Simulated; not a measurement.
# Er2B2Co8, r2SCAN: a self-consistent calculation at fixed positions

Program: an electronic-structure code (development build), plane waves with its own PAW datasets. The cell is a known structure type with other elements put in, at an estimated volume. It was generated, and needn't be a real material.

## Input

Lengths are in Å, energies in eV and positions fractional. Keys for the starting density, mixing and convergence are left out.

```yaml
crystal:
  lattice:
    - [5.00694, 0.0, 0.0]
    - [-2.50347, 4.336142, 0.0]
    - [0.0, 0.0, 6.948833]
  atoms:
    - { symbol: Er, position: [0.0, 0.0, 0.0] }
    - { symbol: B, position: [0.3333, 0.6667, 0.5] }
    - { symbol: B, position: [0.6666, 0.3333, 0.5] }
    - { symbol: Co, position: [0.5, 0.0, 0.285] }
    - { symbol: Co, position: [0.5, 0.5, 0.285] }
    - { symbol: Co, position: [0.0, 0.5, 0.285] }
    - { symbol: Co, position: [0.0, 0.5, 0.715] }
    - { symbol: Co, position: [0.5, 0.5, 0.715] }
    - { symbol: Co, position: [0.5, 0.0, 0.715] }
    - { symbol: Er, position: [0.0, 0.0, 0.5] }
    - { symbol: Co, position: [0.3333, 0.6667, 0.0] }
    - { symbol: Co, position: [0.6666, 0.3333, 0.0] }
kpoints:
  mp_grid: { grid: [4, 4, 3], shift: [0.0, 0.0, 0.0] }
magnetization:
  spin_polarized: false
scf:
  occupations: { method: gaussian, width: 0.0676 }
hamiltonian:
  pseudopotentials: { kind: paw }
  xc: r2scan
basis:
  ecutwfc: 500
```

## Result

- Free energy: -65558.1172 eV per cell, -5463.1764 eV per atom (its zero depends on the PAW datasets)
- Energy extrapolated to zero smearing: -65558.0529 eV per cell
- Valence electrons: 186
- k-points at the start of the run: 26 (the crystal's symmetry wasn't imposed)
- Spin: not polarised

Electrons near each atom are the smooth valence density's integral over a sphere (radii in Å: Er 1.40, B 1.15, Co 1.39). The spheres may overlap, only waves up to 11 Å⁻¹ are summed, and the values aren't ionic charges.

| Atom | Electrons |
|---|---|
| Er 1 | 20.01 |
| B 2 | 3.07 |
| B 3 | 3.07 |
| Co 4 | 17.10 |
| Co 5 | 17.10 |
| Co 6 | 17.09 |
| Co 7 | 17.09 |
| Co 8 | 17.10 |
| Co 9 | 17.10 |
| Er 10 | 19.97 |
| Co 11 | 16.79 |
| Co 12 | 16.79 |

Long-wave Fourier components of the smooth valence density, as its integral over the cell times exp(-iG·r), in electrons:

| h k l | d, Å | Re | Im |
|---|---|---|---|
| 0 0 1 | 6.949 | 5.84 | 0.00 |
| 0 1 0 | 4.336 | -10.7 | 0.00 |
| 1 0 0 | 4.336 | -10.7 | -0.01 |
| 1 -1 0 | 4.336 | -10.7 | -0.01 |
| 0 1 1 | 3.679 | -6.00 | 0.00 |
| 0 1 -1 | 3.679 | -6.00 | 0.00 |
| 1 0 1 | 3.679 | -6.01 | 0.00 |
| 1 0 -1 | 3.679 | -6.00 | 0.00 |
| 1 -1 1 | 3.679 | -6.01 | 0.00 |
| 1 -1 -1 | 3.679 | -6.01 | 0.00 |
| 0 0 2 | 3.474 | -11.2 | 0.00 |
| 0 1 2 | 2.711 | 35.6 | 0.00 |
| 0 1 -2 | 2.711 | 35.6 | 0.00 |
| 1 0 2 | 2.711 | 35.6 | 0.00 |

This state isn't known to be the ground state.
